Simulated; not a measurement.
# S8Co6Sc2, a composed functional: a self-consistent calculation at fixed positions

Program: an electronic-structure code (development build), plane waves with its own PAW datasets. The cell is a known structure type with other elements put in, at an estimated volume. It was generated, and needn't be a real material.

## Input

Lengths are in Å, energies in eV and positions fractional. Keys for the starting density, mixing and convergence are left out.

```yaml
crystal:
  lattice:
    - [3.42059845, 0.0, 0.0]
    - [1.71029922, -6.83876244, 0.0]
    - [0.0, 0.0, -11.38421706]
  atoms:
    - { symbol: S, position: [0.646, 0.708, 0.75] }
    - { symbol: S, position: [0.354, 0.292, 0.25] }
    - { symbol: Co, position: [0.2014, 0.5972, 0.3918] }
    - { symbol: Co, position: [0.7986, 0.4028, 0.8918] }
    - { symbol: Co, position: [0.7986, 0.4028, 0.6082] }
    - { symbol: Co, position: [0.2014, 0.5972, 0.1082] }
    - { symbol: S, position: [0.368, 0.264, 0.75] }
    - { symbol: S, position: [0.632, 0.736, 0.25] }
    - { symbol: Sc, position: [0.5, 0.0, 0.0] }
    - { symbol: Sc, position: [0.5, 0.0, 0.5] }
    - { symbol: S, position: [0.153, 0.694, 0.892] }
    - { symbol: S, position: [0.847, 0.306, 0.392] }
    - { symbol: S, position: [0.847, 0.306, 0.108] }
    - { symbol: S, position: [0.153, 0.694, 0.608] }
    - { symbol: Co, position: [0.0106, 0.9788, 0.75] }
    - { symbol: Co, position: [0.9894, 0.0212, 0.25] }
kpoints:
  mp_grid: { grid: [5, 3, 2], shift: [0.5, 0.5, 0.0] }
magnetization:
  spin_polarized: false
scf:
  occupations: { method: gaussian, width: 0.02 }
  lower_state_search: "off"
hamiltonian:
  pseudopotentials: { kind: paw }
  xc: { exchange: slater, correlation: lyp }
basis:
  ecutwfc: 420
```

## Result

- Free energy: -41166.6766 eV per cell, -2572.9173 eV per atom (its zero depends on the PAW datasets)
- Energy extrapolated to zero smearing: -41166.6754 eV per cell
- Valence electrons: 172
- k-points at the start of the run: 16
- Spin: not polarised

Electrons near each atom are the smooth valence density's integral over a sphere (radii in Å: S 1.32, Co 1.39, Sc 1.40). The spheres may overlap, only waves up to 11 Å⁻¹ are summed, and the values aren't ionic charges.

| Atom | Electrons |
|---|---|
| S 1 | 5.46 |
| S 2 | 5.46 |
| Co 3 | 16.29 |
| Co 4 | 16.29 |
| Co 5 | 16.29 |
| Co 6 | 16.29 |
| S 7 | 5.20 |
| S 8 | 5.20 |
| Sc 9 | 9.26 |
| Sc 10 | 9.26 |
| S 11 | 5.36 |
| S 12 | 5.36 |
| S 13 | 5.36 |
| S 14 | 5.36 |
| Co 15 | 16.42 |
| Co 16 | 16.42 |

Long-wave Fourier components of the smooth valence density, as its integral over the cell times exp(-iG·r), in electrons:

| h k l | d, Å | Re | Im |
|---|---|---|---|
| 0 1 0 | 6.839 | -12.0 | 0.00 |
| 0 1 1 | 5.862 | 7.52 | 0.00 |
| 0 1 -1 | 5.862 | -7.52 | 0.00 |
| 0 0 2 | 5.692 | -14.7 | 0.00 |
| 0 1 2 | 4.375 | -21.3 | 0.00 |
| 0 1 -2 | 4.375 | -21.3 | 0.00 |
| 0 2 0 | 3.419 | 37.1 | 0.00 |
| 1 0 0 | 3.318 | 28.0 | 0.00 |
| 1 1 0 | 3.318 | 28.0 | 0.00 |
| 0 1 3 | 3.318 | 20.3 | 0.00 |
| 0 1 -3 | 3.318 | -20.3 | 0.00 |
| 0 2 1 | 3.275 | -31.4 | 0.00 |
| 0 2 -1 | 3.275 | 31.4 | 0.00 |
| 1 0 1 | 3.186 | -23.8 | 0.00 |

This state isn't known to be the ground state.
